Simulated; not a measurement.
# B8P4Fe20, a composed functional: a self-consistent calculation at fixed positions

Program: an electronic-structure code (development build), plane waves with its own PAW datasets. The cell is strained, with displaced atoms. It was generated, and needn't be a real material.

## Input

Lengths are in Å, energies in eV and positions fractional. Keys for the starting density, mixing and convergence are left out.

```yaml
crystal:
  lattice:
    - [-2.642946, 2.832665, 5.198706]
    - [5.236415, -0.054128, 0.002468]
    - [2.534691, 7.927963, -4.953696]
  atoms:
    - { symbol: B, position: [0.42571, 0.354135, 0.441949] }
    - { symbol: B, position: [0.938555, 0.382629, 0.936039] }
    - { symbol: B, position: [0.180264, 0.124547, 0.189396] }
    - { symbol: B, position: [0.683521, 0.127119, 0.688766] }
    - { symbol: B, position: [0.060162, 0.628921, 0.067258] }
    - { symbol: B, position: [0.566098, 0.644929, 0.559222] }
    - { symbol: B, position: [0.313217, 0.860316, 0.313844] }
    - { symbol: B, position: [0.811695, 0.876669, 0.812853] }
    - { symbol: P, position: [0.379414, 0.26153, 0.868077] }
    - { symbol: P, position: [0.877826, 0.257243, 0.373215] }
    - { symbol: P, position: [0.131998, 0.751507, 0.630372] }
    - { symbol: P, position: [0.625004, 0.735518, 0.122709] }
    - { symbol: Fe, position: [0.007734, 0.004067, 0.000142] }
    - { symbol: Fe, position: [0.495506, 0.993859, 0.500879] }
    - { symbol: Fe, position: [0.253068, 0.490096, 0.250567] }
    - { symbol: Fe, position: [0.757662, 0.502161, 0.745205] }
    - { symbol: Fe, position: [0.039582, 0.301563, 0.770583] }
    - { symbol: Fe, position: [0.549417, 0.309898, 0.25962] }
    - { symbol: Fe, position: [0.301957, 0.473388, 0.015891] }
    - { symbol: Fe, position: [0.802124, 0.477553, 0.519727] }
    - { symbol: Fe, position: [0.367945, 0.963038, 0.100051] }
    - { symbol: Fe, position: [0.866173, 0.970052, 0.596044] }
    - { symbol: Fe, position: [0.120215, 0.794282, 0.842299] }
    - { symbol: Fe, position: [0.629482, 0.796228, 0.344586] }
    - { symbol: Fe, position: [0.207246, 0.523911, 0.477269] }
    - { symbol: Fe, position: [0.709955, 0.5339, 0.987868] }
    - { symbol: Fe, position: [0.451238, 0.69101, 0.730396] }
    - { symbol: Fe, position: [0.959453, 0.685809, 0.233868] }
    - { symbol: Fe, position: [0.373034, 0.192241, 0.654255] }
    - { symbol: Fe, position: [0.872681, 0.182333, 0.150879] }
    - { symbol: Fe, position: [0.118576, 0.019354, 0.407643] }
    - { symbol: Fe, position: [0.627369, 0.031208, 0.895371] }
kpoints:
  mp_grid: { grid: [3, 4, 2], shift: [0.5, 0.5, 0.0] }
magnetization:
  spin_polarized: false
scf:
  occupations: { method: fermi_dirac }
  lower_state_search: "off"
hamiltonian:
  pseudopotentials: { kind: paw }
  xc: { exchange: { rpw86: 0.82, slater: 0.18 }, correlation: lda }
basis:
  ecutwfc: 420
```

## Result

- Free energy: -94636.4304 eV per cell, -2957.3885 eV per atom (its zero depends on the PAW datasets)
- Energy extrapolated to zero smearing: -94635.7323 eV per cell
- Valence electrons: 364
- k-points at the start of the run: 12
- Spin: not polarised

Electrons near each atom are the smooth valence density's integral over a sphere (radii in Å: B 1.15, P 1.39, Fe 1.40). The spheres may overlap, only waves up to 11 Å⁻¹ are summed, and the values aren't ionic charges.

| Atom | Electrons |
|---|---|
| B 1 | 3.38 |
| B 2 | 3.43 |
| B 3 | 3.41 |
| B 4 | 3.49 |
| B 5 | 3.43 |
| B 6 | 3.44 |
| B 7 | 3.39 |
| B 8 | 3.41 |
| P 9 | 5.59 |
| P 10 | 5.63 |
| P 11 | 5.74 |
| P 12 | 5.77 |
| Fe 13 | 16.86 |
| Fe 14 | 16.90 |
| Fe 15 | 16.94 |
| Fe 16 | 16.91 |
| Fe 17 | 16.60 |
| Fe 18 | 16.48 |
| Fe 19 | 16.52 |
| Fe 20 | 16.49 |
| Fe 21 | 16.48 |
| Fe 22 | 16.58 |
| Fe 23 | 16.62 |
| Fe 24 | 16.48 |
| Fe 25 | 16.62 |
| Fe 26 | 16.60 |
| Fe 27 | 16.63 |
| Fe 28 | 16.65 |
| Fe 29 | 16.65 |
| Fe 30 | 16.55 |
| Fe 31 | 16.54 |
| Fe 32 | 16.56 |

Long-wave Fourier components of the smooth valence density, as its integral over the cell times exp(-iG·r), in electrons:

| h k l | d, Å | Re | Im |
|---|---|---|---|
| 0 0 1 | 9.353 | -0.54 | 0.45 |
| 1 0 0 | 5.897 | 2.12 | 0.22 |
| 1 0 -1 | 5.135 | 21.6 | -0.42 |
| 1 0 1 | 4.853 | -0.74 | 0.41 |
| 0 0 2 | 4.676 | -2.51 | -2.52 |
| 0 1 0 | 4.667 | -2.15 | 2.53 |
| 1 -1 -1 | 4.661 | 0.96 | 2.85 |
| 1 -1 0 | 4.643 | 0.90 | 0.50 |
| 0 1 1 | 4.574 | -0.36 | 0.11 |
| 0 1 -1 | 3.867 | -1.33 | -3.50 |
| 1 -1 -2 | 3.820 | 6.74 | 0.88 |
| 1 -1 1 | 3.789 | 5.40 | -3.29 |
| 1 0 -2 | 3.781 | -0.55 | -4.07 |
| 0 1 2 | 3.713 | 5.89 | -0.20 |

This state isn't known to be the ground state.
